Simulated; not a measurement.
# Cl6Cr2Rb2, a composed functional: a self-consistent calculation at fixed positions

Program: an electronic-structure code (development build), plane waves with its own PAW datasets. The cell is a known structure type with other elements put in, then strained and with its atoms displaced. It was generated, and needn't be a real material.

## Input

Lengths are in Å, energies in eV and positions fractional. Keys for the starting density, mixing and convergence are left out.

```yaml
crystal:
  lattice:
    - [3.605724, 6.235498, 0.002191]
    - [-3.612462, 6.239388, 0.004641]
    - [-0.002101, 0.003382, 6.197887]
  atoms:
    - { symbol: Cl, position: [0.138551, 0.696411, 0.255248] }
    - { symbol: Cl, position: [0.284843, 0.830752, 0.73215] }
    - { symbol: Cl, position: [0.168345, 0.134586, 0.275435] }
    - { symbol: Cl, position: [0.897241, 0.252398, 0.794588] }
    - { symbol: Cl, position: [0.65901, 0.193366, 0.196633] }
    - { symbol: Cl, position: [0.894047, 0.810107, 0.763186] }
    - { symbol: Cr, position: [0.029402, 0.989854, 0.955912] }
    - { symbol: Cr, position: [0.977456, 0.004814, 0.556542] }
    - { symbol: Rb, position: [0.400414, 0.319485, 0.711137] }
    - { symbol: Rb, position: [0.613966, 0.663134, 0.308999] }
kpoints:
  mp_grid: { grid: [3, 3, 3], shift: [0.0, 0.0, 0.5] }
magnetization:
  spin_polarized: false
scf:
  occupations: { method: fermi_dirac, width: 0.0744 }
  lower_state_search: "off"
hamiltonian:
  pseudopotentials: { kind: paw }
  xc: { exchange: { rpw86: 0.17, pbe: 0.83 }, correlation: pbe }
basis:
  ecutwfc: 420
```

## Result

- Free energy: -19811.6812 eV per cell, -1981.1681 eV per atom (its zero depends on the PAW datasets)
- Energy extrapolated to zero smearing: -19811.5480 eV per cell
- Valence electrons: 88
- k-points at the start of the run: 14
- Spin: not polarised

Electrons near each atom are the smooth valence density's integral over a sphere (radii in Å: Cl 1.28, Cr 1.40, Rb 1.40). The spheres may overlap, only waves up to 11 Å⁻¹ are summed, and the values aren't ionic charges.

| Atom | Electrons |
|---|---|
| Cl 1 | 6.20 |
| Cl 2 | 6.45 |
| Cl 3 | 6.19 |
| Cl 4 | 6.68 |
| Cl 5 | 6.18 |
| Cl 6 | 6.36 |
| Cr 7 | 14.14 |
| Cr 8 | 13.69 |
| Rb 9 | 7.43 |
| Rb 10 | 7.43 |

Long-wave Fourier components of the smooth valence density, as its integral over the cell times exp(-iG·r), in electrons:

| h k l | d, Å | Re | Im |
|---|---|---|---|
| 0 1 0 | 6.251 | 27.4 | 0.35 |
| 1 0 0 | 6.245 | 25.3 | -3.45 |
| 1 1 0 | 6.237 | 33.3 | 1.20 |
| 0 0 1 | 6.198 | -1.68 | 7.90 |
| 0 1 1 | 4.404 | 4.05 | 6.31 |
| 1 0 -1 | 4.399 | 1.51 | -10.3 |
| 1 0 1 | 4.399 | 4.71 | 10.1 |
| 1 1 1 | 4.399 | -2.86 | 8.20 |
| 0 1 -1 | 4.399 | -0.13 | -10.7 |
| 1 1 -1 | 4.394 | 7.63 | -8.39 |
| 1 -1 0 | 3.609 | 22.3 | -5.13 |
| 1 2 0 | 3.605 | 22.4 | -1.95 |
| 2 1 0 | 3.602 | 20.2 | -1.89 |
| 0 2 0 | 3.125 | -0.22 | -2.47 |

This state isn't known to be the ground state.
